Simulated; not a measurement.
# Sc2Br6, r2SCAN: a self-consistent calculation at fixed positions

Program: an electronic-structure code (development build), plane waves with its own PAW datasets. The cell is a known structure type with other elements put in, then strained and with its atoms displaced. It was generated, and needn't be a real material.

## Input

Lengths are in Å, energies in eV and positions fractional. Keys for the starting density, mixing and convergence are left out.

```yaml
crystal:
  lattice:
    - [4.162346, 6.876243, 0.127058]
    - [-3.873924, 6.709722, -0.077447]
    - [0.113192, 0.015854, 4.349619]
  atoms:
    - { symbol: Sc, position: [0.349912, 0.330026, 0.268176] }
    - { symbol: Sc, position: [0.661463, 0.701533, 0.728395] }
    - { symbol: Br, position: [0.38875, 0.908872, 0.227303] }
    - { symbol: Br, position: [0.044092, 0.351435, 0.760868] }
    - { symbol: Br, position: [0.690467, 0.400335, 0.254435] }
    - { symbol: Br, position: [0.660939, 0.081062, 0.78942] }
    - { symbol: Br, position: [0.908591, 0.729071, 0.267165] }
    - { symbol: Br, position: [0.249457, 0.64567, 0.674956] }
kpoints:
  mp_grid: { grid: [3, 3, 4], shift: [0.0, 0.5, 0.5] }
magnetization:
  spin_polarized: false
scf:
  occupations: { method: fermi_dirac }
  lower_state_search: "off"
hamiltonian:
  pseudopotentials: { kind: paw }
  xc: r2scan
basis:
  ecutwfc: 500
```

## Result

- Free energy: -21049.9608 eV per cell, -2631.2451 eV per atom (its zero depends on the PAW datasets)
- Energy extrapolated to zero smearing: -21049.9606 eV per cell
- Valence electrons: 64
- k-points at the start of the run: 18
- Spin: not polarised

Electrons near each atom are the smooth valence density's integral over a sphere (radii in Å: Sc 1.40, Br 1.40). The spheres may overlap, only waves up to 11 Å⁻¹ are summed, and the values aren't ionic charges.

| Atom | Electrons |
|---|---|
| Sc 1 | 8.99 |
| Sc 2 | 9.06 |
| Br 3 | 6.06 |
| Br 4 | 6.05 |
| Br 5 | 6.05 |
| Br 6 | 6.04 |
| Br 7 | 6.07 |
| Br 8 | 6.06 |

Long-wave Fourier components of the smooth valence density, as its integral over the cell times exp(-iG·r), in electrons:

| h k l | d, Å | Re | Im |
|---|---|---|---|
| 1 0 0 | 7.037 | -9.53 | 2.85 |
| 1 1 0 | 6.788 | -10.9 | 2.93 |
| 0 1 0 | 6.784 | -9.84 | 3.41 |
| 0 0 1 | 4.345 | -2.64 | -0.61 |
| 2 1 0 | 4.014 | 4.91 | -0.75 |
| 1 -1 0 | 4.011 | 2.55 | 1.14 |
| 1 2 0 | 3.873 | 5.92 | -1.88 |
| 1 0 1 | 3.779 | -7.06 | 5.15 |
| 0 1 -1 | 3.728 | 10.1 | -2.93 |
| 1 1 1 | 3.669 | 4.56 | -2.88 |
| 1 1 -1 | 3.650 | -5.97 | 0.65 |
| 1 0 -1 | 3.620 | 6.90 | -1.62 |
| 0 1 1 | 3.594 | -3.82 | -1.74 |
| 2 0 0 | 3.518 | -7.71 | -0.48 |

This state isn't known to be the ground state.
